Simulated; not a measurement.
# O4CdMgOs, LDA: a self-consistent calculation at fixed positions

Program: an electronic-structure code (development build), plane waves with its own PAW datasets. The cell is a crystal's, with a point defect. It was generated, and needn't be a real material.

## Input

Lengths are in Å, energies in eV and positions fractional. Keys for the starting density, mixing and convergence are left out.

```yaml
crystal:
  lattice:
    - [-0.000196, -2.02426, 3.273284]
    - [1.193315, -1.635143, -3.273337]
    - [6.207259, 2.2e-05, -0.000357]
  atoms:
    - { symbol: O, position: [0.658682, 0.313391, 0.051476], spin: 0.0 }
    - { symbol: O, position: [0.358905, 0.742139, 0.926509], spin: 0.0 }
    - { symbol: Cd, position: [0.489693, 0.981918, 0.501821], spin: 0.0 }
    - { symbol: Mg, position: [0.997875, 0.019141, 0.006886], spin: 0.0 }
    - { symbol: O, position: [0.907817, 0.810509, 0.333397], spin: 0.0 }
    - { symbol: O, position: [0.082872, 0.206857, 0.652603], spin: 0.0 }
    - { symbol: Os, position: [0.167372, 0.469731, 0.237378], spin: 2.0 }
kpoints:
  mp_grid: { grid: [6, 6, 3], shift: [0.0, 0.0, 0.5] }
magnetization:
  spin_polarized: true
scf:
  occupations: { method: fermi_dirac, width: 0.0185 }
hamiltonian:
  pseudopotentials: { kind: paw }
  xc: lda
basis:
  ecutwfc: 420
```

## Result

- Free energy: -23352.2935 eV per cell, -3336.0419 eV per atom (its zero depends on the PAW datasets)
- Energy extrapolated to zero smearing: -23352.2903 eV per cell
- Valence electrons: 70
- k-points at the start of the run: 56
- Spin: collinear, with every site's spin moment under 0.01 μB

Electrons near each atom are the smooth valence density's integral over a sphere (radii in Å: O 0.95, Cd 1.40, Mg 1.40, Os 1.40). The spheres may overlap, only waves up to 11 Å⁻¹ are summed, and the values aren't ionic charges.

| Atom | Electrons |
|---|---|
| O 1 | 5.55 |
| O 2 | 5.69 |
| Cd 3 | 18.93 |
| Mg 4 | 10.05 |
| O 5 | 5.67 |
| O 6 | 5.52 |
| Os 7 | 15.28 |

Long-wave Fourier components of the smooth valence density, as its integral over the cell times exp(-iG·r), in electrons:

| h k l | d, Å | Re | Im |
|---|---|---|---|
| 0 0 1 | 5.796 | -3.51 | -13.0 |
| 1 0 0 | 3.274 | 0.56 | -8.62 |
| 0 1 1 | 3.274 | -8.96 | 7.23 |
| 1 -1 0 | 3.273 | -8.96 | 10.8 |
| 0 1 0 | 3.112 | 12.6 | -0.96 |
| 1 -1 -1 | 3.112 | 10.1 | -1.71 |
| 1 0 1 | 3.112 | 11.0 | -4.64 |
| 0 0 2 | 2.898 | 13.8 | -1.81 |
| 1 0 -1 | 2.645 | 11.9 | 5.55 |
| 0 1 2 | 2.645 | 11.3 | 2.46 |
| 1 -1 1 | 2.645 | 11.4 | 0.73 |
| 1 -1 -2 | 2.406 | -10.1 | -4.95 |
| 0 1 -1 | 2.406 | -9.98 | -8.27 |
| 1 0 2 | 2.406 | -14.3 | 3.70 |

This state isn't known to be the ground state.
